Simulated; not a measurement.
# K2Lu2Sb2, a composed functional: a self-consistent calculation at fixed positions

Program: an electronic-structure code (development build), plane waves with its own PAW datasets. The cell is a known structure type with other elements put in, at an estimated volume. It was generated, and needn't be a real material.

## Input

Lengths are in Å, energies in eV and positions fractional. Keys for the starting density, mixing and convergence are left out.

```yaml
crystal:
  lattice:
    - [5.077186, 0.0, 0.0]
    - [-2.538593, 4.396973, 0.0]
    - [0.0, 0.0, 8.236677]
  atoms:
    - { symbol: K, position: [0.3333, 0.6667, 0.0] }
    - { symbol: K, position: [0.6666, 0.3333, 0.5] }
    - { symbol: Lu, position: [0.0, 0.0, 0.159] }
    - { symbol: Lu, position: [0.0, 0.0, 0.659] }
    - { symbol: Sb, position: [0.3333, 0.6667, 0.391] }
    - { symbol: Sb, position: [0.6666, 0.3333, 0.891] }
kpoints:
  mp_grid: { grid: [3, 3, 1], shift: [0, 0, 0] }
magnetization:
  spin_polarized: false
scf:
  occupations: { method: gaussian, width: 0.0235 }
hamiltonian:
  pseudopotentials: { kind: paw }
  xc:
    exchange: pbe
    correlation: pbe
    exx: { coeff: 0.111, omega: 0.274 }
basis:
  ecutwfc: 420
```

## Result

The hybrid ran on the mesh above. Its free energy and density were then corrected to a 4×4×3 mesh, by adding the change that a PBE run showed between the two meshes.

- Free energy: -45512.7358 eV per cell, -7585.4560 eV per atom (its zero depends on the PAW datasets)
- Valence electrons: 98
- k-points at the start of the run: 4
- Spin: not polarised

Electrons near each atom are the smooth valence density's integral over a sphere (radii in Å: K 1.40, Lu 1.40, Sb 1.40). The spheres may overlap, only waves up to 11 Å⁻¹ are summed, and the values aren't ionic charges.

| Atom | Electrons |
|---|---|
| K 1 | 8.05 |
| K 2 | 8.05 |
| Lu 3 | 22.61 |
| Lu 4 | 22.61 |
| Sb 5 | 13.12 |
| Sb 6 | 13.12 |

Long-wave Fourier components of the smooth valence density, as its integral over the cell times exp(-iG·r), in electrons:

| h k l | d, Å | Re | Im |
|---|---|---|---|
| 0 1 0 | 4.397 | 22.5 | 0.00 |
| 1 0 0 | 4.397 | 22.5 | -0.01 |
| 1 -1 0 | 4.397 | 22.5 | -0.01 |
| 0 0 2 | 4.118 | 0.66 | -14.2 |
| 0 1 1 | 3.879 | 11.7 | -3.86 |
| 0 1 -1 | 3.879 | -11.7 | -3.86 |
| 1 0 1 | 3.879 | -11.7 | 3.85 |
| 1 0 -1 | 3.879 | 11.7 | 3.86 |
| 1 -1 1 | 3.879 | 11.7 | -3.85 |
| 1 -1 -1 | 3.879 | -11.7 | -3.86 |
| 0 1 2 | 3.006 | -20.9 | -39.7 |
| 0 1 -2 | 3.006 | -20.9 | 39.7 |
| 1 0 2 | 3.006 | -20.9 | -39.7 |
| 1 0 -2 | 3.006 | -20.9 | 39.7 |

This state isn't known to be the ground state.
